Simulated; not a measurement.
# Pr2Ag2, PBE: a self-consistent calculation at fixed positions

Program: an electronic-structure code (development build), plane waves with its own PAW datasets. The cell is strained, with displaced atoms. It was generated, and needn't be a real material.

## Input

Lengths are in Å, energies in eV and positions fractional. Keys for the starting density, mixing and convergence are left out.

```yaml
crystal:
  lattice:
    - [3.748365, -0.128338, -3.79885]
    - [-0.010145, 3.967084, 0.118192]
    - [3.851063, 0.108047, 3.901548]
  atoms:
    - { symbol: Pr, position: [0.001017, 0.49575, 0.493917] }
    - { symbol: Pr, position: [0.499179, 0.509566, 0.997462] }
    - { symbol: Ag, position: [0.00837, 0.992125, 0.001576] }
    - { symbol: Ag, position: [0.485273, 0.981912, 0.494219] }
kpoints:
  mp_grid: { grid: [4, 5, 4], shift: [0.0, 0.0, 0.0] }
magnetization:
  spin_polarized: false
scf:
  occupations: { method: fermi_dirac }
  lower_state_search: "off"
hamiltonian:
  pseudopotentials: { kind: paw }
  xc: pbe
basis:
  ecutwfc: 420
```

## Result

- Free energy: -29049.6189 eV per cell, -7262.4047 eV per atom (its zero depends on the PAW datasets)
- Energy extrapolated to zero smearing: -29049.0848 eV per cell
- Valence electrons: 64
- k-points at the start of the run: 42
- Spin: not polarised

Electrons near each atom are the smooth valence density's integral over a sphere (radii in Å: Pr 1.40, Ag 1.40). The spheres may overlap, only waves up to 11 Å⁻¹ are summed, and the values aren't ionic charges.

| Atom | Electrons |
|---|---|
| Pr 1 | 10.34 |
| Pr 2 | 10.34 |
| Ag 3 | 18.03 |
| Ag 4 | 18.03 |

Long-wave Fourier components of the smooth valence density, as its integral over the cell times exp(-iG·r), in electrons:

| h k l | d, Å | Re | Im |
|---|---|---|---|
| 0 0 1 | 5.479 | 0.02 | -0.99 |
| 1 0 0 | 5.332 | 0.05 | -2.52 |
| 0 1 0 | 3.962 | 14.4 | 2.70 |
| 1 0 -1 | 3.844 | 14.5 | 0.62 |
| 1 0 1 | 3.799 | 14.4 | 0.58 |
| 0 1 1 | 3.271 | 0.13 | -0.79 |
| 1 -1 0 | 3.253 | -0.08 | -0.46 |
| 0 1 -1 | 3.153 | 0.03 | 0.15 |
| 1 1 0 | 3.111 | 0.27 | -3.13 |
| 1 -1 -1 | 2.846 | 34.5 | -1.92 |
| 1 -1 1 | 2.751 | 33.3 | -0.71 |
| 0 0 2 | 2.739 | 33.2 | 1.14 |
| 1 1 1 | 2.733 | 32.8 | 2.76 |
| 1 1 -1 | 2.679 | 32.2 | 1.61 |

This state isn't known to be the ground state.
